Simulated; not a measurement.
# La6V2, a composed functional: a self-consistent calculation at fixed positions

Program: an electronic-structure code (development build), plane waves with its own PAW datasets. The cell is disordered. It was generated, and needn't be a real material.

## Input

Lengths are in Å, energies in eV and positions fractional. Keys for the starting density, mixing and convergence are left out.

```yaml
crystal:
  lattice:
    - [5.937154, -0.443597, -0.641447]
    - [0.613361, 5.520839, 5.356725]
    - [-0.224237, -2.22975, 6.174854]
  atoms:
    - { symbol: La, position: [0.107397, 0.625977, 0.217191] }
    - { symbol: La, position: [0.516897, 0.912679, 0.326454] }
    - { symbol: La, position: [0.223074, 0.57008, 0.75576] }
    - { symbol: La, position: [0.972394, 0.153515, 0.445792] }
    - { symbol: La, position: [0.043099, 0.106552, 0.975819] }
    - { symbol: La, position: [0.501463, 0.266704, 0.612314] }
    - { symbol: V, position: [0.700551, 0.85385, 0.817036] }
    - { symbol: V, position: [0.638471, 0.470119, 0.113108] }
kpoints:
  mp_grid: { grid: [3, 3, 3], shift: [0.0, 0.0, 0.0] }
magnetization:
  spin_polarized: false
scf:
  occupations: { method: fermi_dirac, width: 0.0511 }
  lower_state_search: "off"
hamiltonian:
  pseudopotentials: { kind: paw }
  xc:
    exchange: { pbe: { weight: 1.0, kappa: 0.793, mu: 0.2361 } }
    correlation: lda
basis:
  ecutwfc: 420
```

## Result

- Free energy: -43865.0504 eV per cell, -5483.1313 eV per atom (its zero depends on the PAW datasets)
- Energy extrapolated to zero smearing: -43864.9744 eV per cell
- Valence electrons: 92
- k-points at the start of the run: 14
- Spin: not polarised

Electrons near each atom are the smooth valence density's integral over a sphere (radii in Å: La 1.40, V 1.40). The spheres may overlap, only waves up to 11 Å⁻¹ are summed, and the values aren't ionic charges.

| Atom | Electrons |
|---|---|
| La 1 | 8.38 |
| La 2 | 8.30 |
| La 3 | 8.34 |
| La 4 | 8.43 |
| La 5 | 8.40 |
| La 6 | 8.35 |
| V 7 | 11.88 |
| V 8 | 11.84 |

Long-wave Fourier components of the smooth valence density, as its integral over the cell times exp(-iG·r), in electrons:

| h k l | d, Å | Re | Im |
|---|---|---|---|
| 0 1 0 | 7.049 | -0.02 | 0.27 |
| 0 0 1 | 5.971 | 5.67 | -0.32 |
| 1 0 0 | 5.952 | -3.41 | 6.65 |
| 0 1 1 | 5.877 | -7.67 | 13.6 |
| 1 -1 0 | 4.558 | 4.92 | 10.5 |
| 1 1 0 | 4.538 | 2.85 | 3.75 |
| 1 0 -1 | 4.439 | 3.15 | 7.96 |
| 1 -1 -1 | 4.409 | 20.6 | -13.2 |
| 1 0 1 | 4.023 | 1.99 | 3.88 |
| 1 1 1 | 3.987 | -10.4 | -13.1 |
| 0 1 -1 | 3.852 | -4.89 | 1.28 |
| 0 2 1 | 3.777 | 7.36 | -7.92 |
| 0 2 0 | 3.525 | 6.13 | -0.79 |
| 1 1 -1 | 3.328 | 14.6 | 1.95 |

This state isn't known to be the ground state.
